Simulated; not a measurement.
# F9Pt3Bi3, r2SCAN: a self-consistent calculation at fixed positions

Program: an electronic-structure code (development build), plane waves with its own PAW datasets. The cell is a known structure type with other elements put in, at an estimated volume. It was generated, and needn't be a real material.

## Input

Lengths are in Å, energies in eV and positions fractional. Keys for the starting density, mixing and convergence are left out.

```yaml
crystal:
  lattice:
    - [2.954803, 5.117867, 0.0]
    - [-2.954803, 5.117867, 0.0]
    - [-2.954803, 1.705953, 7.190627]
  atoms:
    - { symbol: F, position: [0.7036, 0.0188, 0.6848] }
    - { symbol: F, position: [0.2776, 0.0188, 0.6848] }
    - { symbol: F, position: [0.7036, 0.5928, 0.6848] }
    - { symbol: F, position: [0.7224, 0.9812, 0.3152] }
    - { symbol: F, position: [0.2964, 0.9812, 0.3152] }
    - { symbol: F, position: [0.2964, 0.4072, 0.3152] }
    - { symbol: Pt, position: [0.5, 0.0, 0.5] }
    - { symbol: Bi, position: [0.0, 0.0, 0.0] }
    - { symbol: F, position: [0.5, 0.5, 0.0] }
    - { symbol: F, position: [0.0, 0.5, 0.0] }
    - { symbol: F, position: [0.5, 0.0, 0.0] }
    - { symbol: Pt, position: [0.3776, 0.2448, 0.1328] }
    - { symbol: Pt, position: [0.6224, 0.7552, 0.8672] }
    - { symbol: Bi, position: [0.2192, 0.5616, 0.6576] }
    - { symbol: Bi, position: [0.7808, 0.4384, 0.3424] }
kpoints:
  mp_grid: { grid: [4, 4, 3], shift: [0.0, 0.0, 0.0] }
magnetization:
  spin_polarized: false
scf:
  occupations: { method: fermi_dirac, width: 0.0651 }
  lower_state_search: "off"
hamiltonian:
  pseudopotentials: { kind: paw }
  xc: r2scan
basis:
  ecutwfc: 500
```

## Result

- Free energy: -82107.4041 eV per cell, -5473.8269 eV per atom (its zero depends on the PAW datasets)
- Energy extrapolated to zero smearing: -82107.3324 eV per cell
- Valence electrons: 162
- k-points at the start of the run: 17
- Spin: not polarised

Electrons near each atom are the smooth valence density's integral over a sphere (radii in Å: F 0.96, Pt 1.40, Bi 1.40). The spheres may overlap, only waves up to 11 Å⁻¹ are summed, and the values aren't ionic charges.

| Atom | Electrons |
|---|---|
| F 1 | 6.82 |
| F 2 | 6.82 |
| F 3 | 6.82 |
| F 4 | 6.82 |
| F 5 | 6.82 |
| F 6 | 6.82 |
| Pt 7 | 17.81 |
| Bi 8 | 12.63 |
| F 9 | 6.84 |
| F 10 | 6.84 |
| F 11 | 6.84 |
| Pt 12 | 17.85 |
| Pt 13 | 17.85 |
| Bi 14 | 12.62 |
| Bi 15 | 12.62 |

Long-wave Fourier components of the smooth valence density, as its integral over the cell times exp(-iG·r), in electrons:

| h k l | d, Å | Re | Im |
|---|---|---|---|
| 0 0 1 | 7.191 | 8.38 | 0.00 |
| 0 1 1 | 4.980 | -35.6 | 0.00 |
| 1 0 0 | 4.980 | -35.6 | 0.00 |
| 1 1 0 | 4.980 | -35.6 | 0.00 |
| 0 1 0 | 4.624 | 13.9 | 0.00 |
| 1 0 -1 | 4.624 | 13.9 | 0.00 |
| 1 1 1 | 4.624 | 13.9 | 0.00 |
| 0 1 2 | 3.712 | -2.07 | 0.00 |
| 1 0 1 | 3.712 | -2.07 | 0.00 |
| 1 1 -1 | 3.712 | -2.07 | 0.00 |
| 0 0 2 | 3.595 | 5.55 | 0.00 |
| 0 1 -1 | 3.299 | 21.2 | 0.00 |
| 1 1 2 | 3.299 | 21.2 | 0.00 |
| 1 0 -2 | 3.299 | 21.2 | 0.00 |

This state isn't known to be the ground state.
